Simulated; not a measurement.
# LiCs2F6Sn, r2SCAN: a self-consistent calculation at fixed positions

Program: an electronic-structure code (development build), plane waves with its own PAW datasets. The cell is a known structure type with other elements put in, then strained and with its atoms displaced. It was generated, and needn't be a real material.

## Input

Lengths are in Å, energies in eV and positions fractional. Keys for the starting density, mixing and convergence are left out.

```yaml
crystal:
  lattice:
    - [3.293056, 5.616307, -0.056061]
    - [-2.942016, 5.413635, 0.065209]
    - [-0.0987, 0.004299, 5.165241]
  atoms:
    - { symbol: Li, position: [0.967449, 0.010922, 0.517089] }
    - { symbol: Cs, position: [0.334845, 0.331624, 0.288608] }
    - { symbol: Cs, position: [0.692453, 0.642198, 0.746622] }
    - { symbol: F, position: [0.23453, 0.070275, 0.737857] }
    - { symbol: F, position: [0.695311, 0.191697, 0.802407] }
    - { symbol: F, position: [0.135529, 0.68602, 0.725077] }
    - { symbol: F, position: [0.299246, 0.839996, 0.201002] }
    - { symbol: F, position: [0.857304, 0.85759, 0.238474] }
    - { symbol: F, position: [0.834008, 0.302074, 0.228656] }
    - { symbol: Sn, position: [0.032888, 0.968423, 0.992572] }
kpoints:
  mp_grid: { grid: [3, 4, 4], shift: [0.0, 0.0, 0.0] }
magnetization:
  spin_polarized: false
scf:
  occupations: { method: tetrahedron }
  lower_state_search: "off"
hamiltonian:
  pseudopotentials: { kind: paw }
  xc: r2scan
basis:
  ecutwfc: 500
```

## Result

- Free energy: -22482.8906 eV per cell, -2248.2891 eV per atom (its zero depends on the PAW datasets)
- Valence electrons: 77
- k-points at the start of the run: 26
- Spin: not polarised

Electrons near each atom are the smooth valence density's integral over a sphere (radii in Å: Li 1.40, Cs 1.40, F 0.96, Sn 1.40). The spheres may overlap, only waves up to 11 Å⁻¹ are summed, and the values aren't ionic charges.

| Atom | Electrons |
|---|---|
| Li 1 | 3.18 |
| Cs 2 | 6.69 |
| Cs 3 | 6.70 |
| F 4 | 6.72 |
| F 5 | 6.73 |
| F 6 | 6.75 |
| F 7 | 6.84 |
| F 8 | 6.75 |
| F 9 | 6.72 |
| Sn 10 | 12.86 |

Long-wave Fourier components of the smooth valence density, as its integral over the cell times exp(-iG·r), in electrons:

| h k l | d, Å | Re | Im |
|---|---|---|---|
| 1 0 0 | 5.573 | 16.3 | -2.06 |
| 1 1 0 | 5.506 | 20.2 | 0.66 |
| 0 1 0 | 5.274 | 17.8 | 2.94 |
| 0 0 1 | 5.162 | 11.1 | 0.97 |
| 1 0 -1 | 3.851 | 4.84 | 2.02 |
| 1 1 1 | 3.773 | 11.7 | -2.73 |
| 1 1 -1 | 3.759 | 10.0 | -1.07 |
| 0 1 1 | 3.754 | 8.68 | 1.72 |
| 1 0 1 | 3.727 | 8.59 | -0.37 |
| 0 1 -1 | 3.627 | 9.75 | 1.00 |
| 2 1 0 | 3.255 | 7.24 | 5.43 |
| 1 -1 0 | 3.111 | 2.29 | -10.6 |
| 1 2 0 | 3.076 | 6.90 | -3.13 |
| 2 0 0 | 2.786 | -12.6 | 1.45 |

This state isn't known to be the ground state.
